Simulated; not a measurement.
# Ho2Ni2Sb2, PBE +U: a self-consistent calculation at fixed positions

Program: an electronic-structure code (development build), plane waves with its own PAW datasets. The cell matches entry 1538984 of the Crystallography Open Database, at 1.031 times its volume per atom.

## Input

Lengths are in Å, energies in eV and positions fractional. Keys for the starting density, mixing and convergence are left out.

```yaml
crystal:
  lattice:
    - [0.0, 3.16284086, 3.16284086]
    - [3.16284086, 0.0, 3.16284086]
    - [6.32568172, 6.32568172, 0.0]
  atoms:
    - { symbol: Ho, position: [0.5, 0.5, 0.25], spin: 4.0 }
    - { symbol: Ho, position: [0.5, 0.5, 0.75], spin: -4.0 }
    - { symbol: Ni, position: [0.25, 0.25, 0.125], spin: 2.0 }
    - { symbol: Ni, position: [0.25, 0.25, 0.625], spin: -2.0 }
    - { symbol: Sb, position: [0.0, 0.0, 0.0], spin: 0.0 }
    - { symbol: Sb, position: [0.0, 0.0, 0.5], spin: 0.0 }
kpoints:
  mp_grid: { grid: [5, 5, 3], shift: [0.0, 0.0, 0.5] }
magnetization:
  spin_polarized: true
scf:
  occupations: { method: fermi_dirac }
hamiltonian:
  pseudopotentials: { kind: paw }
  xc: pbe
  hubbard:
    projectors: all-electron-ortho-atomic
    sites:
      - { species: Ho, l: f, u_eff: 6.54 }
      - { species: Ni, l: d, u_eff: 4.53 }
basis:
  ecutwfc: 420
```

## Result

- Free energy: -47286.9607 eV per cell, -7881.1601 eV per atom (its zero depends on the PAW datasets)
- Energy extrapolated to zero smearing: -47286.9517 eV per cell
- Valence electrons: 108
- k-points at the start of the run: 38 (the crystal's symmetry wasn't imposed)
- Spin: collinear
- Total spin moment of the cell: about 0.0 μB

Electrons near each atom are the smooth valence density's integral over a sphere (radii in Å: Ho 1.40, Ni 1.38, Sb 1.40). The spheres may overlap, only waves up to 11 Å⁻¹ are summed, and the values aren't ionic charges. The spin moments are the program's own, from other spheres that don't overlap.

| Atom | Electrons | Spin moment, μB |
|---|---|---|
| Ho 1 | 18.87 | 4.03 |
| Ho 2 | 18.87 | -4.03 |
| Ni 3 | 17.86 | -0.01 |
| Ni 4 | 17.86 | 0.01 |
| Sb 5 | 13.27 | 0.00 |
| Sb 6 | 13.27 | 0.00 |

Long-wave Fourier components of the smooth valence density, as its integral over the cell times exp(-iG·r), in electrons:

| h k l | d, Å | Re | Im |
|---|---|---|---|
| 0 0 2 | 3.652 | -9.62 | -29.9 |
| 0 1 0 | 3.652 | -9.62 | -29.9 |
| 1 0 0 | 3.652 | -9.62 | -29.9 |
| 1 1 2 | 3.652 | -9.62 | 29.9 |
| 0 1 2 | 3.163 | 18.1 | 0.00 |
| 1 0 2 | 3.163 | 18.1 | 0.00 |
| 1 1 0 | 3.163 | 18.1 | 0.00 |
| 0 1 -2 | 2.236 | 57.1 | 0.00 |
| 1 2 2 | 2.236 | 57.1 | 0.00 |
| 1 0 -2 | 2.236 | 57.1 | 0.00 |
| 1 1 4 | 2.236 | 57.1 | 0.00 |
| 1 -1 0 | 2.236 | 57.1 | 0.00 |
| 2 1 2 | 2.236 | 57.1 | 0.00 |
| 0 2 2 | 1.907 | -6.45 | 20.1 |

This state isn't known to be the ground state. An open f shell has many self-consistent states, and a run often ends in a higher one.
